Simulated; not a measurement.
# N8Si6, r2SCAN: a self-consistent calculation at fixed positions

Program: an electronic-structure code (development build), plane waves with its own PAW datasets. The cell matches entry 1001247 of the Crystallography Open Database, at 0.976 times its volume per atom.

## Input

Lengths are in Å, energies in eV and positions fractional. Keys for the starting density, mixing and convergence are left out.

```yaml
crystal:
  lattice:
    - [7.56471333, 0.0, 0.0]
    - [-3.78235666, 6.55123495, 0.0]
    - [0.0, 0.0, 2.89429233]
  atoms:
    - { symbol: "N", position: [0.3333, 0.6667, 0.25] }
    - { symbol: "N", position: [0.6666, 0.3333, 0.75] }
    - { symbol: "N", position: [0.3399, 0.0357, 0.25] }
    - { symbol: "N", position: [0.3042, 0.3399, 0.75] }
    - { symbol: "N", position: [0.9643, 0.3042, 0.25] }
    - { symbol: "N", position: [0.6601, 0.9643, 0.75] }
    - { symbol: "N", position: [0.6958, 0.6601, 0.25] }
    - { symbol: "N", position: [0.0357, 0.6958, 0.75] }
    - { symbol: Si, position: [0.1842, 0.7704, 0.25] }
    - { symbol: Si, position: [0.4138, 0.1842, 0.75] }
    - { symbol: Si, position: [0.2296, 0.4138, 0.25] }
    - { symbol: Si, position: [0.8158, 0.2296, 0.75] }
    - { symbol: Si, position: [0.5862, 0.8158, 0.25] }
    - { symbol: Si, position: [0.7704, 0.5862, 0.75] }
kpoints:
  mp_grid: { grid: [3, 3, 6], shift: [0.0, 0.0, 0.0] }
magnetization:
  spin_polarized: false
scf:
  occupations: { method: fermi_dirac, width: 0.0996 }
  lower_state_search: "off"
hamiltonian:
  pseudopotentials: { kind: paw }
  xc: r2scan
basis:
  ecutwfc: 500
```

## Result

- Free energy: -6930.3570 eV per cell, -495.0255 eV per atom (its zero depends on the PAW datasets)
- Energy extrapolated to zero smearing: -6930.3570 eV per cell
- Valence electrons: 64
- k-points at the start of the run: 20
- Spin: not polarised

Electrons near each atom are the smooth valence density's integral over a sphere (radii in Å: N 1.02, Si 1.40). The spheres may overlap, only waves up to 11 Å⁻¹ are summed, and the values aren't ionic charges.

| Atom | Electrons |
|---|---|
| N 1 | 5.57 |
| N 2 | 5.57 |
| N 3 | 5.37 |
| N 4 | 5.37 |
| N 5 | 5.37 |
| N 6 | 5.37 |
| N 7 | 5.37 |
| N 8 | 5.37 |
| Si 9 | 5.80 |
| Si 10 | 5.80 |
| Si 11 | 5.79 |
| Si 12 | 5.79 |
| Si 13 | 5.79 |
| Si 14 | 5.79 |

Long-wave Fourier components of the smooth valence density, as its integral over the cell times exp(-iG·r), in electrons:

| h k l | d, Å | Re | Im |
|---|---|---|---|
| 0 1 0 | 6.551 | -5.58 | 0.00 |
| 1 0 0 | 6.551 | -5.58 | 0.00 |
| 1 -1 0 | 6.551 | -5.58 | 0.00 |
| 1 1 0 | 3.782 | -4.99 | 0.00 |
| 1 -2 0 | 3.782 | -4.99 | 0.00 |
| 2 -1 0 | 3.782 | -4.99 | 0.01 |
| 0 2 0 | 3.276 | -8.81 | 0.00 |
| 2 0 0 | 3.276 | -8.80 | 0.00 |
| 2 -2 0 | 3.276 | -8.80 | 0.00 |
| 0 1 1 | 2.647 | 5.31 | 0.00 |
| 0 1 -1 | 2.647 | -5.31 | 0.00 |
| 1 0 1 | 2.647 | -5.31 | 0.00 |
| 1 0 -1 | 2.647 | 5.31 | 0.00 |
| 1 -1 1 | 2.647 | 5.31 | 0.00 |

This state isn't known to be the ground state.
